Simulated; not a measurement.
# YB6, r2SCAN: a self-consistent calculation at fixed positions

Program: an electronic-structure code (development build), plane waves with its own PAW datasets. The cell is strained, with displaced atoms. It was generated, and needn't be a real material.

## Input

Lengths are in Å, energies in eV and positions fractional. Keys for the starting density, mixing and convergence are left out.

```yaml
crystal:
  lattice:
    - [3.955366, 0.088121, 0.093596]
    - [0.088121, 4.053266, -0.007838]
    - [0.093596, -0.007838, 4.030086]
  atoms:
    - { symbol: "Y", position: [0.007969, 0.985456, 0.016279] }
    - { symbol: B, position: [0.213643, 0.504143, 0.49448] }
    - { symbol: B, position: [0.477636, 0.221151, 0.521411] }
    - { symbol: B, position: [0.792464, 0.508244, 0.484145] }
    - { symbol: B, position: [0.503619, 0.799565, 0.511472] }
    - { symbol: B, position: [0.503533, 0.497466, 0.225774] }
    - { symbol: B, position: [0.481624, 0.504085, 0.7849] }
kpoints:
  mp_grid: { grid: [5, 5, 5], shift: [0.0, 0.0, 0.5] }
magnetization:
  spin_polarized: false
scf:
  occupations: { method: fermi_dirac }
  lower_state_search: "off"
hamiltonian:
  pseudopotentials: { kind: paw }
  xc: r2scan
basis:
  ecutwfc: 500
```

## Result

- Free energy: -4800.6620 eV per cell, -685.8089 eV per atom (its zero depends on the PAW datasets)
- Energy extrapolated to zero smearing: -4800.6531 eV per cell
- Valence electrons: 29
- k-points at the start of the run: 63
- Spin: not polarised

Electrons near each atom are the smooth valence density's integral over a sphere (radii in Å: Y 1.40, B 1.15). The spheres may overlap, only waves up to 11 Å⁻¹ are summed, and the values aren't ionic charges.

| Atom | Electrons |
|---|---|
| Y 1 | 8.77 |
| B 2 | 4.24 |
| B 3 | 4.09 |
| B 4 | 3.98 |
| B 5 | 3.93 |
| B 6 | 4.06 |
| B 7 | 4.00 |

Long-wave Fourier components of the smooth valence density, as its integral over the cell times exp(-iG·r), in electrons:

| h k l | d, Å | Re | Im |
|---|---|---|---|
| 0 1 0 | 4.050 | -0.28 | 0.76 |
| 0 0 1 | 4.027 | -0.47 | -0.60 |
| 1 0 0 | 3.949 | -0.19 | -0.80 |
| 1 1 0 | 2.892 | 6.15 | 0.41 |
| 1 0 1 | 2.888 | 6.76 | -0.92 |
| 0 1 -1 | 2.863 | 6.36 | 0.62 |
| 0 1 1 | 2.848 | 6.48 | 0.18 |
| 1 -1 0 | 2.767 | 6.17 | -0.61 |
| 1 0 -1 | 2.756 | 5.78 | 0.71 |
| 1 1 1 | 2.384 | 5.15 | -0.34 |
| 1 -1 1 | 2.321 | 4.42 | -0.85 |
| 1 1 -1 | 2.316 | 5.22 | 0.51 |
| 1 -1 -1 | 2.243 | 4.47 | -0.07 |
| 0 2 0 | 2.025 | 4.24 | 0.57 |

This state isn't known to be the ground state.
